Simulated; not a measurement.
# PtCdC6N6, LDA: a self-consistent calculation at fixed positions

Program: an electronic-structure code (development build), plane waves with its own PAW datasets. The cell is strained, with displaced atoms. It was generated, and needn't be a real material.

## Input

Lengths are in Å, energies in eV and positions fractional. Keys for the starting density, mixing and convergence are left out.

```yaml
crystal:
  lattice:
    - [0.00107865, 5.43517454, 5.43536175]
    - [5.43890153, -9.891e-05, 5.43653931]
    - [5.43922601, 5.43667658, -0.00042339]
  atoms:
    - { symbol: Pt, position: [0.99899835, 0.99861512, 0.00392798] }
    - { symbol: Cd, position: [0.50420429, 0.49987646, 0.49553796] }
    - { symbol: C, position: [0.81330702, 0.18315308, 0.80743481] }
    - { symbol: C, position: [0.81120561, 0.1888819, 0.18039036] }
    - { symbol: C, position: [0.1813473, 0.81250439, 0.18466142] }
    - { symbol: C, position: [0.19903616, 0.81083401, 0.80587938] }
    - { symbol: C, position: [0.81799031, 0.81558585, 0.19110304] }
    - { symbol: C, position: [0.18307732, 0.1863649, 0.81762781] }
    - { symbol: "N", position: [0.71283431, 0.28573297, 0.71228575] }
    - { symbol: "N", position: [0.71910977, 0.28706571, 0.28540051] }
    - { symbol: "N", position: [0.28577953, 0.70914935, 0.28687218] }
    - { symbol: "N", position: [0.28379309, 0.71870448, 0.71358784] }
    - { symbol: "N", position: [0.71540914, 0.70901154, 0.28806529] }
    - { symbol: "N", position: [0.28529991, 0.29038063, 0.71068973] }
kpoints:
  mp_grid: { grid: [3, 3, 3], shift: [0.0, 0.0, 0.0] }
magnetization:
  spin_polarized: false
scf:
  occupations: { method: gaussian, width: 0.1263 }
  lower_state_search: "off"
hamiltonian:
  pseudopotentials: { kind: paw }
  xc: lda
basis:
  ecutwfc: 420
```

## Result

- Free energy: -24054.2177 eV per cell, -1718.1584 eV per atom (its zero depends on the PAW datasets)
- Energy extrapolated to zero smearing: -24054.2177 eV per cell
- Valence electrons: 92
- k-points at the start of the run: 14
- Spin: not polarised

Electrons near each atom are the smooth valence density's integral over a sphere (radii in Å: Pt 1.40, Cd 1.40, C 1.06, N 1.02). The spheres may overlap, only waves up to 11 Å⁻¹ are summed, and the values aren't ionic charges.

| Atom | Electrons |
|---|---|
| Pt 1 | 17.78 |
| Cd 2 | 18.70 |
| C 3 | 5.02 |
| C 4 | 4.88 |
| C 5 | 4.84 |
| C 6 | 5.28 |
| C 7 | 4.77 |
| C 8 | 4.81 |
| N 9 | 5.55 |
| N 10 | 5.43 |
| N 11 | 5.38 |
| N 12 | 5.71 |
| N 13 | 5.35 |
| N 14 | 5.38 |

Long-wave Fourier components of the smooth valence density, as its integral over the cell times exp(-iG·r), in electrons:

| h k l | d, Å | Re | Im |
|---|---|---|---|
| 0 0 1 | 6.279 | -0.72 | -0.77 |
| 0 1 0 | 6.278 | -0.68 | 0.15 |
| 1 1 1 | 6.278 | -0.17 | -0.10 |
| 1 0 0 | 6.277 | -0.17 | 0.52 |
| 0 1 1 | 5.439 | 50.6 | 0.43 |
| 1 1 0 | 5.436 | 51.0 | -0.24 |
| 1 0 1 | 5.436 | 50.8 | -0.66 |
| 1 1 2 | 3.845 | 19.8 | -0.81 |
| 1 2 1 | 3.845 | 20.1 | 1.09 |
| 1 0 -1 | 3.845 | 19.6 | -0.12 |
| 0 1 -1 | 3.844 | 20.1 | -0.50 |
| 1 -1 0 | 3.844 | 19.5 | -0.33 |
| 2 1 1 | 3.843 | 20.1 | -1.12 |
| 1 2 2 | 3.280 | -2.09 | -1.24 |

This state isn't known to be the ground state.
